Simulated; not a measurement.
# B4La2Ni5, PBE: a self-consistent calculation at fixed positions

Program: an electronic-structure code (development build), plane waves with its own PAW datasets. The cell is strained, with displaced atoms. It was generated, and needn't be a real material.

## Input

Lengths are in Å, energies in eV and positions fractional. Keys for the starting density, mixing and convergence are left out.

```yaml
crystal:
  lattice:
    - [-0.003876, 5.188764, 0.001819]
    - [4.919689, -2.598058, -0.006269]
    - [0.988272, 2.59169, -5.578724]
  atoms:
    - { symbol: B, position: [0.394029, 0.592785, 0.843018] }
    - { symbol: B, position: [0.588499, 0.392916, 0.161546] }
    - { symbol: La, position: [0.073755, 0.777131, 0.642014] }
    - { symbol: La, position: [0.91666, 0.199466, 0.36763] }
    - { symbol: Ni, position: [0.459788, 0.291012, 0.861652] }
    - { symbol: Ni, position: [0.058143, 0.726241, 0.135091] }
    - { symbol: Ni, position: [0.561833, 0.737249, 0.129001] }
    - { symbol: Ni, position: [0.998413, 0.332849, 0.859663] }
    - { symbol: Ni, position: [0.520884, 0.509492, 0.477718] }
    - { symbol: B, position: [0.451693, 0.069664, 0.166848] }
    - { symbol: B, position: [0.560073, 0.939468, 0.861038] }
kpoints:
  mp_grid: { grid: [5, 4, 3], shift: [0.0, 0.5, 0.0] }
magnetization:
  spin_polarized: false
scf:
  occupations: { method: fermi_dirac }
  lower_state_search: "off"
hamiltonian:
  pseudopotentials: { kind: paw }
  xc: pbe
basis:
  ecutwfc: 420
```

## Result

- Free energy: -42326.5292 eV per cell, -3847.8663 eV per atom (its zero depends on the PAW datasets)
- Energy extrapolated to zero smearing: -42326.4493 eV per cell
- Valence electrons: 124
- k-points at the start of the run: 30
- Spin: not polarised

Electrons near each atom are the smooth valence density's integral over a sphere (radii in Å: B 1.15, La 1.40, Ni 1.38). The spheres may overlap, only waves up to 11 Å⁻¹ are summed, and the values aren't ionic charges.

| Atom | Electrons |
|---|---|
| B 1 | 3.39 |
| B 2 | 3.27 |
| La 3 | 8.38 |
| La 4 | 8.34 |
| Ni 5 | 18.08 |
| Ni 6 | 17.97 |
| Ni 7 | 18.12 |
| Ni 8 | 18.10 |
| Ni 9 | 17.94 |
| B 10 | 3.15 |
| B 11 | 3.04 |

Long-wave Fourier components of the smooth valence density, as its integral over the cell times exp(-iG·r), in electrons:

| h k l | d, Å | Re | Im |
|---|---|---|---|
| 0 0 1 | 5.579 | 22.1 | -1.27 |
| 0 1 0 | 4.841 | -27.8 | 3.37 |
| 1 -1 0 | 4.364 | 9.81 | -0.77 |
| 1 0 1 | 4.357 | 12.5 | -1.43 |
| 1 -1 1 | 4.114 | -11.1 | -0.72 |
| 1 0 0 | 4.112 | -10.8 | -1.07 |
| 0 1 1 | 4.023 | 35.7 | -3.20 |
| 0 1 -1 | 3.374 | -27.6 | 6.17 |
| 1 -1 -1 | 3.012 | -14.9 | 3.05 |
| 1 0 2 | 3.009 | -13.6 | -0.58 |
| 0 0 2 | 2.789 | 2.28 | 3.60 |
| 1 0 -1 | 2.775 | 0.76 | -5.89 |
| 1 -1 2 | 2.775 | 4.47 | 4.53 |
| 1 -2 0 | 2.760 | -16.3 | -0.10 |

This state isn't known to be the ground state.
